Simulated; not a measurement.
# Pr2Ti2S2O5, PBE: a self-consistent calculation at fixed positions

Program: an electronic-structure code (development build), plane waves with its own PAW datasets. The cell is strained, with displaced atoms. It was generated, and needn't be a real material.

## Input

Lengths are in Å, energies in eV and positions fractional. Keys for the starting density, mixing and convergence are left out.

```yaml
crystal:
  lattice:
    - [-0.000751, 3.709619, -0.000657]
    - [3.837464, -0.000751, 0.04639]
    - [1.780326, 1.85639, -11.212017]
  atoms:
    - { symbol: Pr, position: [0.328489, 0.334411, 0.332893] }
    - { symbol: Pr, position: [0.665664, 0.670326, 0.672492] }
    - { symbol: Ti, position: [0.081572, 0.083479, 0.841875] }
    - { symbol: Ti, position: [0.924319, 0.914601, 0.163918] }
    - { symbol: S, position: [0.20089, 0.196092, 0.589552] }
    - { symbol: S, position: [0.782842, 0.801995, 0.405239] }
    - { symbol: O, position: [0.585156, 0.101904, 0.807397] }
    - { symbol: O, position: [0.10976, 0.603619, 0.802564] }
    - { symbol: O, position: [0.409093, 0.90595, 0.195665] }
    - { symbol: O, position: [0.902937, 0.398505, 0.194125] }
    - { symbol: O, position: [0.001052, 0.001596, 0.004233] }
kpoints:
  mp_grid: { grid: [5, 5, 2], shift: [0.0, 0.5, 0.5] }
magnetization:
  spin_polarized: false
scf:
  occupations: { method: fermi_dirac }
  lower_state_search: "off"
hamiltonian:
  pseudopotentials: { kind: paw }
  xc: pbe
basis:
  ecutwfc: 420
```

## Result

- Free energy: -23527.3426 eV per cell, -2138.8493 eV per atom (its zero depends on the PAW datasets)
- Energy extrapolated to zero smearing: -23526.9063 eV per cell
- Valence electrons: 92
- k-points at the start of the run: 25
- Spin: not polarised

Electrons near each atom are the smooth valence density's integral over a sphere (radii in Å: Pr 1.40, Ti 1.40, S 1.32, O 0.95). The spheres may overlap, only waves up to 11 Å⁻¹ are summed, and the values aren't ionic charges.

| Atom | Electrons |
|---|---|
| Pr 1 | 10.55 |
| Pr 2 | 10.55 |
| Ti 3 | 12.17 |
| Ti 4 | 12.33 |
| S 5 | 5.49 |
| S 6 | 5.52 |
| O 7 | 5.80 |
| O 8 | 5.77 |
| O 9 | 5.80 |
| O 10 | 5.76 |
| O 11 | 5.74 |

Long-wave Fourier components of the smooth valence density, as its integral over the cell times exp(-iG·r), in electrons:

| h k l | d, Å | Re | Im |
|---|---|---|---|
| 0 0 1 | 11.232 | 4.84 | -0.35 |
| 0 0 2 | 5.616 | -26.9 | 0.46 |
| 0 1 0 | 3.797 | 14.8 | 0.01 |
| 0 1 1 | 3.767 | 13.8 | -0.39 |
| 0 0 3 | 3.744 | -12.9 | -0.21 |
| 1 0 1 | 3.660 | 14.5 | -0.86 |
| 1 0 0 | 3.660 | 13.7 | -0.82 |
| 0 1 -1 | 3.449 | 13.8 | 0.15 |
| 0 1 2 | 3.381 | 14.2 | -1.03 |
| 1 0 2 | 3.325 | 13.9 | -0.90 |
| 1 0 -1 | 3.324 | 12.9 | 0.58 |
| 0 1 -2 | 2.953 | -7.31 | -0.76 |
| 0 1 3 | 2.883 | -6.57 | 1.44 |
| 1 0 3 | 2.861 | -6.71 | 1.12 |

This state isn't known to be the ground state.
